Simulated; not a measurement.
# La2H2Rb2, a composed functional: a self-consistent calculation at fixed positions

Program: an electronic-structure code (development build), plane waves with its own PAW datasets. The cell is a known structure type with other elements put in, at an estimated volume. It was generated, and needn't be a real material.

## Input

Lengths are in Å, energies in eV and positions fractional. Keys for the starting density, mixing and convergence are left out.

```yaml
crystal:
  lattice:
    - [4.213892, 0.0, 0.0]
    - [0.0, 4.213892, 0.0]
    - [0.0, 0.0, 9.254828]
  atoms:
    - { symbol: La, position: [0.0, 0.5, 0.16] }
    - { symbol: La, position: [0.5, 0.0, 0.84] }
    - { symbol: H, position: [0.0, 0.0, 0.0] }
    - { symbol: H, position: [0.5, 0.5, 0.0] }
    - { symbol: Rb, position: [0.0, 0.5, 0.675] }
    - { symbol: Rb, position: [0.5, 0.0, 0.325] }
kpoints:
  mp_grid: { grid: [3, 3, 1], shift: [0, 0, 0] }
magnetization:
  spin_polarized: false
scf:
  occupations: { method: fermi_dirac }
hamiltonian:
  pseudopotentials: { kind: paw }
  xc:
    exchange: pbe
    correlation: pbe
    exx: { coeff: 0.462, omega: 0.243 }
basis:
  ecutwfc: 420
```

## Result

The hybrid ran on the mesh above. Its free energy and density were then corrected to a 4×4×2 mesh, by adding the change that a PBE run showed between the two meshes.

- Free energy: -19089.6431 eV per cell, -3181.6072 eV per atom (its zero depends on the PAW datasets)
- Valence electrons: 42
- k-points at the start of the run: 3
- Spin: not polarised

Electrons near each atom are the smooth valence density's integral over a sphere (radii in Å: La 1.40, H 0.66, Rb 1.40). The spheres may overlap, only waves up to 11 Å⁻¹ are summed, and the values aren't ionic charges.

| Atom | Electrons |
|---|---|
| La 1 | 8.18 |
| La 2 | 8.18 |
| H 3 | 0.60 |
| H 4 | 0.60 |
| Rb 5 | 7.55 |
| Rb 6 | 7.55 |

Long-wave Fourier components of the smooth valence density, as its integral over the cell times exp(-iG·r), in electrons:

| h k l | d, Å | Re | Im |
|---|---|---|---|
| 0 0 1 | 9.255 | 5.03 | 0.00 |
| 0 0 2 | 4.627 | -10.9 | 0.00 |
| 0 1 1 | 3.835 | 0.00 | -0.12 |
| 0 1 -1 | 3.835 | 0.00 | 0.12 |
| 1 0 1 | 3.835 | 0.00 | 0.12 |
| 1 0 -1 | 3.835 | 0.00 | -0.12 |
| 0 1 2 | 3.116 | 0.00 | 14.4 |
| 0 1 -2 | 3.116 | 0.00 | -14.4 |
| 1 0 2 | 3.116 | 0.00 | -14.4 |
| 1 0 -2 | 3.116 | 0.00 | 14.4 |
| 0 0 3 | 3.085 | 1.58 | 0.00 |
| 1 1 0 | 2.980 | -14.4 | 0.00 |
| 1 -1 0 | 2.980 | -14.4 | 0.00 |
| 1 1 1 | 2.836 | 1.03 | 0.00 |

This state isn't known to be the ground state.
